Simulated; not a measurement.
# Sr2MoMgO6, a composed functional +U: a self-consistent calculation at fixed positions

Program: an electronic-structure code (development build), plane waves with its own PAW datasets. The cell is a slab in vacuum. It was generated, and needn't be a real material.

## Input

Lengths are in Å, energies in eV and positions fractional. Keys for the starting density, mixing and convergence are left out.

```yaml
crystal:
  lattice:
    - [5.539115, 0.0, 0.0]
    - [0.026036, -5.442297, 0.0]
    - [0.0, 0.0, 13.195725]
  atoms:
    - { symbol: Sr, position: [0.874086, 0.360525, 0.077959] }
    - { symbol: Sr, position: [0.372538, 0.877287, 0.073502] }
    - { symbol: Mo, position: [0.377202, 0.367432, 0.223126] }
    - { symbol: Mg, position: [0.88444, 0.863068, 0.224163] }
    - { symbol: O, position: [0.358627, 0.378472, 0.076585] }
    - { symbol: O, position: [0.884378, 0.868651, 0.070523] }
    - { symbol: O, position: [0.644893, 0.578396, 0.224102] }
    - { symbol: O, position: [0.104468, 0.15401, 0.218808] }
    - { symbol: O, position: [0.148788, 0.623609, 0.217337] }
    - { symbol: O, position: [0.60289, 0.101389, 0.225867] }
kpoints:
  mp_grid: { grid: [3, 4, 1], shift: [0.5, 0.0, 0.0] }
magnetization:
  spin_polarized: true
scf:
  occupations: { method: cold, width: 0.0453 }
hamiltonian:
  pseudopotentials: { kind: paw }
  xc: { exchange: r2scan, correlation: pbe }
  hubbard:
    projectors: all-electron-ortho-atomic
    sites: [{ species: Mo, l: d, u: 3.14, j: 0.57 }]
basis:
  ecutwfc: 500
```

## Result

- Free energy: -17419.3499 eV per cell, -1741.9350 eV per atom (its zero depends on the PAW datasets)
- Energy extrapolated to zero smearing: -17419.3499 eV per cell
- Valence electrons: 80
- k-points at the start of the run: 7
- Spin: collinear, with every site's spin moment under 0.01 μB

Electrons near each atom are the smooth valence density's integral over a sphere (radii in Å: Sr 1.40, Mo 1.40, Mg 1.40, O 0.95). The spheres may overlap, only waves up to 11 Å⁻¹ are summed, and the values aren't ionic charges.

| Atom | Electrons |
|---|---|
| Sr 1 | 8.02 |
| Sr 2 | 7.98 |
| Mo 3 | 13.50 |
| Mg 4 | 9.79 |
| O 5 | 5.71 |
| O 6 | 5.62 |
| O 7 | 5.76 |
| O 8 | 5.76 |
| O 9 | 5.78 |
| O 10 | 5.74 |

Eigenvalues of the Hubbard occupation matrices (spin up; spin down):

- Mo 3 4d: 0.38 0.39 0.39 0.40 0.42; 0.38 0.39 0.39 0.40 0.42

Long-wave Fourier components of the smooth valence density, as the integral over the cell of the density times exp(-iG·r), in electrons:

| h k l | d, Å | Re | Im |
|---|---|---|---|
| 0 0 1 | 13.196 | 35.6 | -60.4 |
| 0 0 2 | 6.598 | -25.0 | -37.8 |
| 1 0 0 | 5.539 | -0.71 | -2.63 |
| 0 1 0 | 5.442 | -2.57 | -3.13 |
| 1 0 1 | 5.107 | -1.31 | 0.00 |
| 1 0 -1 | 5.107 | 3.00 | -2.35 |
| 0 1 1 | 5.031 | -3.29 | 2.47 |
| 0 1 -1 | 5.031 | 3.06 | -3.31 |
| 0 0 3 | 4.399 | -15.9 | 10.6 |
| 1 0 2 | 4.242 | 0.06 | 0.26 |
| 1 0 -2 | 4.242 | 3.50 | 1.71 |
| 0 1 2 | 4.198 | 1.63 | 3.83 |
| 0 1 -2 | 4.198 | 4.12 | 1.56 |
| 1 1 0 | 3.891 | -0.31 | 15.3 |

This state isn't known to be the ground state.
